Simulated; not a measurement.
# W4Zr2, a composed functional: a self-consistent calculation at fixed positions

Program: an electronic-structure code (development build), plane waves with its own PAW datasets. The cell matches entry 1539740 of the Crystallography Open Database, at 0.998 times its volume per atom.

## Input

Lengths are in Å, energies in eV and positions fractional. Keys for the starting density, mixing and convergence are left out.

```yaml
crystal:
  lattice:
    - [0.0, 3.80528499, 3.80528499]
    - [3.80528499, 0.0, 3.80528499]
    - [3.80528499, 3.80528499, 0.0]
  atoms:
    - { symbol: W, position: [0.625, 0.625, 0.625] }
    - { symbol: W, position: [0.125, 0.625, 0.625] }
    - { symbol: W, position: [0.625, 0.625, 0.125] }
    - { symbol: W, position: [0.625, 0.125, 0.625] }
    - { symbol: Zr, position: [0.0, 0.0, 0.0] }
    - { symbol: Zr, position: [0.25, 0.25, 0.25] }
kpoints:
  mp_grid: { grid: [4, 4, 4], shift: [0.0, 0.0, 0.0] }
magnetization:
  spin_polarized: false
scf:
  occupations: { method: fermi_dirac }
  lower_state_search: "off"
hamiltonian:
  pseudopotentials: { kind: paw }
  xc: { exchange: b88, correlation: lyp }
basis:
  ecutwfc: 420
```

## Result

- Free energy: -50029.7444 eV per cell, -8338.2907 eV per atom (its zero depends on the PAW datasets)
- Energy extrapolated to zero smearing: -50029.7144 eV per cell
- Valence electrons: 80
- k-points at the start of the run: 8
- Spin: not polarised

Electrons near each atom are the smooth valence density's integral over a sphere (radii in Å: W 1.40, Zr 1.40). The spheres may overlap, only waves up to 11 Å⁻¹ are summed, and the values aren't ionic charges.

| Atom | Electrons |
|---|---|
| W 1 | 12.71 |
| W 2 | 12.71 |
| W 3 | 12.71 |
| W 4 | 12.71 |
| Zr 5 | 10.03 |
| Zr 6 | 10.03 |

Long-wave Fourier components of the smooth valence density, as its integral over the cell times exp(-iG·r), in electrons:

| h k l | d, Å | Re | Im |
|---|---|---|---|
| 0 0 1 | 4.394 | -6.06 | 6.06 |
| 0 1 0 | 4.394 | -6.06 | 6.06 |
| 1 0 0 | 4.394 | -6.06 | 6.06 |
| 1 1 1 | 4.394 | -6.06 | -6.06 |
| 0 1 -1 | 2.691 | 10.3 | 0.00 |
| 1 0 -1 | 2.691 | 10.3 | 0.00 |
| 1 1 2 | 2.691 | 10.3 | 0.00 |
| 1 2 1 | 2.691 | 10.3 | 0.00 |
| 1 -1 0 | 2.691 | 10.3 | 0.00 |
| 2 1 1 | 2.691 | 10.3 | 0.00 |
| 0 1 2 | 2.295 | 11.1 | 11.1 |
| 0 2 1 | 2.295 | 11.1 | 11.1 |
| 1 0 2 | 2.295 | 11.1 | 11.1 |
| 1 1 -1 | 2.295 | 11.1 | -11.1 |

This state isn't known to be the ground state.
